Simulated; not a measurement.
# PdHg3Eu, PBE +U: a self-consistent calculation at fixed positions

Program: an electronic-structure code (development build), plane waves with its own PAW datasets. The cell is a known structure type with other elements put in, at an estimated volume. It was generated, and needn't be a real material.

## Input

Lengths are in Å, energies in eV and positions fractional. Keys for the starting density, mixing and convergence are left out.

```yaml
crystal:
  lattice:
    - [4.74699307, 0.0, 0.0]
    - [0.0, 4.74699307, 0.0]
    - [0.0, 0.0, 4.74699307]
  atoms:
    - { symbol: Pd, position: [0.0, 0.0, 0.0], spin: 1.0 }
    - { symbol: Hg, position: [0.5, 0.0, 0.0] }
    - { symbol: Hg, position: [0.0, 0.5, 0.0] }
    - { symbol: Hg, position: [0.0, 0.0, 0.5] }
    - { symbol: Eu, position: [0.5, 0.5, 0.5], spin: -7.0 }
kpoints:
  mp_grid: { grid: [4, 4, 4], shift: [0.0, 0.0, 0.0] }
magnetization:
  spin_polarized: true
scf:
  occupations: { method: fermi_dirac }
hamiltonian:
  pseudopotentials: { kind: paw }
  xc: pbe
  hubbard:
    projectors: all-electron-ortho-atomic
    sites:
      - { species: Eu, l: f, u: 5.3, j: 0.69 }
      - { species: Pd, l: d, u: 4.21, j: 0.48 }
basis:
  ecutwfc: 420
```

## Result

- Free energy: -57177.2627 eV per cell, -11435.4525 eV per atom (its zero depends on the PAW datasets)
- Energy extrapolated to zero smearing: -57177.2196 eV per cell
- Valence electrons: 95
- k-points at the start of the run: 10
- Spin: collinear
- Total spin moment of the cell: about -7.4 μB

Electrons near each atom are the smooth valence density's integral over a sphere (radii in Å: Pd 1.40, Hg 1.40, Eu 1.40). The spheres may overlap, only waves up to 11 Å⁻¹ are summed, and the values aren't ionic charges. The spin moments are the program's own, from other spheres that don't overlap.

| Atom | Electrons | Spin moment, μB |
|---|---|---|
| Pd 1 | 18.41 | -0.03 |
| Hg 2 | 18.93 | 0.00 |
| Hg 3 | 18.93 | 0.00 |
| Hg 4 | 18.93 | 0.00 |
| Eu 5 | 14.86 | -7.01 |

Long-wave Fourier components of the smooth valence density, as its integral over the cell times exp(-iG·r), in electrons:

| h k l | d, Å | Re | Im |
|---|---|---|---|
| 0 0 1 | 4.747 | 18.3 | 0.00 |
| 0 1 0 | 4.747 | 18.3 | 0.00 |
| 1 0 0 | 4.747 | 18.3 | 0.00 |
| 0 1 1 | 3.357 | 9.76 | 0.00 |
| 0 1 -1 | 3.357 | 9.76 | 0.00 |
| 1 0 1 | 3.357 | 9.76 | 0.00 |
| 1 0 -1 | 3.357 | 9.76 | 0.00 |
| 1 1 0 | 3.357 | 9.76 | 0.00 |
| 1 -1 0 | 3.357 | 9.76 | 0.00 |
| 1 1 1 | 2.741 | -32.7 | 0.00 |
| 1 1 -1 | 2.741 | -32.7 | 0.00 |
| 1 -1 1 | 2.741 | -32.7 | 0.00 |
| 1 -1 -1 | 2.741 | -32.7 | 0.00 |
| 0 0 2 | 2.373 | 46.5 | 0.00 |

This state isn't known to be the ground state.
